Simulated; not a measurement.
# CaO3Co, B3LYP: a self-consistent calculation at fixed positions

Program: an electronic-structure code (development build), plane waves with its own PAW datasets. The cell is a known structure type with other elements put in, then strained and with its atoms displaced. It was generated, and needn't be a real material.

## Input

Lengths are in Å, energies in eV and positions fractional. Keys for the starting density, mixing and convergence are left out.

```yaml
crystal:
  lattice:
    - [3.765504, -0.112913, 0.084524]
    - [-0.112913, 3.565519, -0.036197]
    - [0.084524, -0.036197, 3.707483]
  atoms:
    - { symbol: Ca, position: [0.014541, 0.983891, 0.980515] }
    - { symbol: O, position: [0.531856, 0.52379, 0.97692] }
    - { symbol: O, position: [0.960394, 0.50701, 0.532755] }
    - { symbol: O, position: [0.506291, 0.980687, 0.520212] }
    - { symbol: Co, position: [0.493863, 0.516432, 0.475979], spin: 3.0 }
kpoints:
  mp_grid: { grid: [5, 5, 5], shift: [0, 0, 0] }
magnetization:
  spin_polarized: true
scf:
  occupations: { method: fermi_dirac }
hamiltonian:
  pseudopotentials: { kind: paw }
  xc: b3lyp
basis:
  ecutwfc: 420
```

## Result

- Free energy: -8663.0300 eV per cell, -1732.6060 eV per atom (its zero depends on the PAW datasets)
- Energy extrapolated to zero smearing: -8663.0244 eV per cell
- Valence electrons: 45
- k-points at the start of the run: 63
- Spin: collinear
- Total spin moment of the cell: about 1.7 μB

Electrons near each atom are the smooth valence density's integral over a sphere (radii in Å: Ca 1.40, O 0.95, Co 1.39). The spheres may overlap, only waves up to 11 Å⁻¹ are summed, and the values aren't ionic charges. The spin moments are the program's own, from other spheres that don't overlap.

| Atom | Electrons | Spin moment, μB |
|---|---|---|
| Ca 1 | 8.53 | 0.00 |
| O 2 | 5.77 | -0.05 |
| O 3 | 5.77 | -0.07 |
| O 4 | 5.82 | 0.20 |
| Co 5 | 18.65 | 1.44 |

Long-wave Fourier components of the smooth valence density, as its integral over the cell times exp(-iG·r), in electrons:

| h k l | d, Å | Re | Im |
|---|---|---|---|
| 1 0 0 | 3.757 | -12.0 | 1.33 |
| 0 0 1 | 3.704 | -11.7 | 1.17 |
| 0 1 0 | 3.560 | -11.9 | 3.60 |
| 1 0 1 | 2.698 | 12.2 | 1.76 |
| 1 -1 0 | 2.667 | 12.5 | -0.06 |
| 0 1 -1 | 2.590 | 12.1 | -2.17 |
| 1 0 -1 | 2.581 | 12.6 | -2.39 |
| 0 1 1 | 2.544 | 11.8 | 0.68 |
| 1 1 0 | 2.509 | 11.8 | -3.16 |
| 1 -1 1 | 2.212 | 4.52 | -3.66 |
| 1 -1 -1 | 2.120 | 3.13 | -0.29 |
| 1 1 1 | 2.094 | 3.60 | -1.16 |
| 1 1 -1 | 2.061 | 2.99 | 2.11 |
| 2 0 0 | 1.879 | 19.9 | 0.19 |

A later search on this cell and these settings reached a state 24 meV per atom lower, so the state above isn't the ground state. A hybrid can settle in a wrong state on a partly filled d or f shell, so these values are doubtful.
